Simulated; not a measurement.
# SeNa3F6, PBE: a self-consistent calculation at fixed positions

Program: an electronic-structure code (development build), plane waves with its own PAW datasets. The cell is a known structure type with other elements put in, then strained and with its atoms displaced. It was generated, and needn't be a real material.

## Input

Lengths are in Å, energies in eV and positions fractional. Keys for the starting density, mixing and convergence are left out.

```yaml
crystal:
  lattice:
    - [0.003637, 5.813418, -0.066361]
    - [2.841963, -2.951814, 4.112722]
    - [2.789224, 2.955455, -4.072821]
  atoms:
    - { symbol: Se, position: [0.986793, 0.996059, 0.005226] }
    - { symbol: Na, position: [0.49809, 0.491411, 0.489109] }
    - { symbol: Na, position: [0.747842, 0.249261, 0.745836] }
    - { symbol: Na, position: [0.238521, 0.761471, 0.288472] }
    - { symbol: F, position: [0.221919, 0.222659, 0.76845] }
    - { symbol: F, position: [0.773072, 0.786874, 0.227436] }
    - { symbol: F, position: [0.21143, 0.2511, 0.251375] }
    - { symbol: F, position: [0.790895, 0.769381, 0.771076] }
    - { symbol: F, position: [0.776817, 0.236833, 0.250953] }
    - { symbol: F, position: [0.238553, 0.767483, 0.759309] }
kpoints:
  mp_grid: { grid: [4, 4, 4], shift: [0.0, 0.5, 0.5] }
magnetization:
  spin_polarized: false
scf:
  occupations: { method: fermi_dirac }
  lower_state_search: "off"
hamiltonian:
  pseudopotentials: { kind: paw }
  xc: pbe
basis:
  ecutwfc: 420
```

## Result

- Free energy: -14778.5762 eV per cell, -1477.8576 eV per atom (its zero depends on the PAW datasets)
- Energy extrapolated to zero smearing: -14778.5469 eV per cell
- Valence electrons: 85
- k-points at the start of the run: 32
- Spin: not polarised

Electrons near each atom are the smooth valence density's integral over a sphere (radii in Å: Se 1.40, Na 1.40, F 0.96). The spheres may overlap, only waves up to 11 Å⁻¹ are summed, and the values aren't ionic charges.

| Atom | Electrons |
|---|---|
| Se 1 | 16.94 |
| Na 2 | 8.61 |
| Na 3 | 8.17 |
| Na 4 | 8.18 |
| F 5 | 6.75 |
| F 6 | 6.80 |
| F 7 | 6.75 |
| F 8 | 6.81 |
| F 9 | 6.77 |
| F 10 | 6.74 |

Long-wave Fourier components of the smooth valence density, as its integral over the cell times exp(-iG·r), in electrons:

| h k l | d, Å | Re | Im |
|---|---|---|---|
| 1 -1 1 | 4.778 | 14.1 | -0.04 |
| 1 0 0 | 4.675 | 12.4 | 0.74 |
| 0 1 0 | 4.657 | 10.4 | -0.34 |
| 0 0 1 | 4.596 | 5.99 | -0.73 |
| 0 1 -1 | 4.059 | 18.1 | 0.29 |
| 1 0 1 | 4.047 | 17.9 | 2.41 |
| 1 -1 0 | 4.041 | 17.3 | 0.94 |
| 2 -1 1 | 2.906 | 21.1 | 3.65 |
| 1 -2 1 | 2.902 | 20.3 | 0.07 |
| 1 -1 2 | 2.874 | 19.7 | -2.15 |
| 1 1 0 | 2.857 | 20.3 | 1.82 |
| 1 0 -1 | 2.827 | 19.0 | 3.50 |
| 0 1 1 | 2.815 | 18.9 | 0.64 |
| 2 -2 1 | 2.479 | 5.62 | 1.63 |

This state isn't known to be the ground state.
